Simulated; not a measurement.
# NaTiO3, r2SCAN with spin-orbit coupling: a self-consistent calculation at fixed positions

Program: an electronic-structure code (development build), plane waves with its own PAW datasets. The cell is a known structure type with other elements put in, at an estimated volume. It was generated, and needn't be a real material.

## Input

Lengths are in Å, energies in eV and positions fractional. Keys for the starting density, mixing and convergence are left out.

```yaml
crystal:
  lattice:
    - [3.836441, 0.0, 0.0]
    - [0.0, 3.836441, 0.0]
    - [0.0, 0.0, 3.836441]
  atoms:
    - { symbol: Na, position: [0.0, 0.0, 0.0] }
    - { symbol: Ti, position: [0.5, 0.5, 0.5], spin: 1, spin_axis: [-0.71286, -0.59741, -0.36733] }
    - { symbol: O, position: [0.5, 0.5, 0.0] }
    - { symbol: O, position: [0.0, 0.5, 0.5] }
    - { symbol: O, position: [0.5, 0.0, 0.5] }
kpoints:
  mp_grid: { grid: [5, 5, 5], shift: [0.0, 0.0, 0.0] }
magnetization:
  noncollinear: true
  spin_orbit: true
scf:
  occupations: { method: gaussian, width: 0.2607 }
hamiltonian:
  pseudopotentials: { kind: paw_fr }
  xc: r2scan
basis:
  ecutwfc: 500
```

## Result

- Free energy: -5702.1606 eV per cell, -1140.4321 eV per atom (its zero depends on the PAW datasets)
- Energy extrapolated to zero smearing: -5702.1148 eV per cell
- Valence electrons: 39
- k-points at the start of the run: 63
- Spin: spinor wavefunctions
- Total spin moment of the cell: about (0.7, 0.6, 0.4) μB

Electrons near each atom are the smooth valence density's integral over a sphere (radii in Å: Na 1.40, Ti 1.40, O 0.95). The spheres may overlap, only waves up to 11 Å⁻¹ are summed, and the values aren't ionic charges. The spin moments are the program's own, under a smooth weight round each atom that overlaps its neighbours', so an atom can show some of a neighbour's spin and they needn't add up to the total.

| Atom | Electrons | Spin moment (x, y, z), μB |
|---|---|---|
| Na 1 | 8.25 | 0.00, 0.00, 0.00 |
| Ti 2 | 12.28 | -0.02, -0.02, -0.01 |
| O 3 | 5.69 | 0.24, 0.20, 0.12 |
| O 4 | 5.69 | 0.24, 0.20, 0.12 |
| O 5 | 5.69 | 0.24, 0.20, 0.12 |

Long-wave Fourier components of the smooth valence density, as its integral over the cell times exp(-iG·r), in electrons:

| h k l | d, Å | Re | Im |
|---|---|---|---|
| 0 0 1 | 3.836 | -6.21 | 0.00 |
| 0 1 0 | 3.836 | -6.21 | 0.00 |
| 1 0 0 | 3.836 | -6.21 | 0.00 |
| 0 1 1 | 2.713 | 8.75 | 0.00 |
| 0 1 -1 | 2.713 | 8.75 | 0.00 |
| 1 0 1 | 2.713 | 8.75 | 0.00 |
| 1 0 -1 | 2.713 | 8.75 | 0.00 |
| 1 1 0 | 2.713 | 8.75 | 0.00 |
| 1 -1 0 | 2.713 | 8.75 | 0.00 |
| 1 1 1 | 2.215 | 10.6 | 0.00 |
| 1 1 -1 | 2.215 | 10.6 | 0.00 |
| 1 -1 1 | 2.215 | 10.6 | 0.00 |
| 1 -1 -1 | 2.215 | 10.6 | 0.00 |
| 0 0 2 | 1.918 | 18.2 | 0.00 |

This state isn't known to be the ground state.
